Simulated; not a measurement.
# CeCl2, PBE: a self-consistent calculation at fixed positions

Program: an electronic-structure code (development build), plane waves with its own PAW datasets. The cell is a known structure type with other elements put in, then strained and with its atoms displaced. It was generated, and needn't be a real material.

## Input

Lengths are in Å, energies in eV and positions fractional. Keys for the starting density, mixing and convergence are left out.

```yaml
crystal:
  lattice:
    - [3.975415, 0.138454, 0.124075]
    - [-1.867803, 3.490379, -0.112551]
    - [0.116084, -2.465216, 6.74116]
  atoms:
    - { symbol: Ce, position: [0.978152, 0.00311, 0.027327] }
    - { symbol: Cl, position: [0.194049, 0.499306, 0.742834] }
    - { symbol: Cl, position: [0.723157, 0.485998, 0.249296] }
kpoints:
  mp_grid: { grid: [5, 5, 3], shift: [0.0, 0.0, 0.5] }
magnetization:
  spin_polarized: false
scf:
  occupations: { method: fermi_dirac }
  lower_state_search: "off"
hamiltonian:
  pseudopotentials: { kind: paw }
  xc: pbe
basis:
  ecutwfc: 420
```

## Result

- Free energy: -8740.0039 eV per cell, -2913.3346 eV per atom (its zero depends on the PAW datasets)
- Energy extrapolated to zero smearing: -8739.8486 eV per cell
- Valence electrons: 26
- k-points at the start of the run: 38
- Spin: not polarised

Electrons near each atom are the smooth valence density's integral over a sphere (radii in Å: Ce 1.40, Cl 1.28). The spheres may overlap, only waves up to 11 Å⁻¹ are summed, and the values aren't ionic charges.

| Atom | Electrons |
|---|---|
| Ce 1 | 9.38 |
| Cl 2 | 6.21 |
| Cl 3 | 6.30 |

Long-wave Fourier components of the smooth valence density, as its integral over the cell times exp(-iG·r), in electrons:

| h k l | d, Å | Re | Im |
|---|---|---|---|
| 0 0 1 | 6.696 | 9.14 | -1.59 |
| 1 0 0 | 3.538 | 6.54 | 0.96 |
| 0 1 -1 | 3.517 | 6.23 | 0.93 |
| 0 0 2 | 3.348 | -2.84 | -2.36 |
| 1 0 -1 | 3.321 | -2.62 | -0.26 |
| 0 1 0 | 3.317 | -2.60 | -0.43 |
| 1 -1 0 | 3.281 | 4.09 | 0.62 |
| 1 -1 1 | 3.255 | -2.28 | -1.88 |
| 1 0 1 | 2.965 | 11.2 | 1.76 |
| 0 1 -2 | 2.943 | 11.1 | 1.44 |
| 1 -1 -1 | 2.711 | 9.45 | 2.39 |
| 1 -1 2 | 2.668 | 4.65 | -0.43 |
| 0 1 1 | 2.621 | 3.34 | -0.67 |
| 1 0 -2 | 2.616 | 2.83 | 1.55 |

This state isn't known to be the ground state.
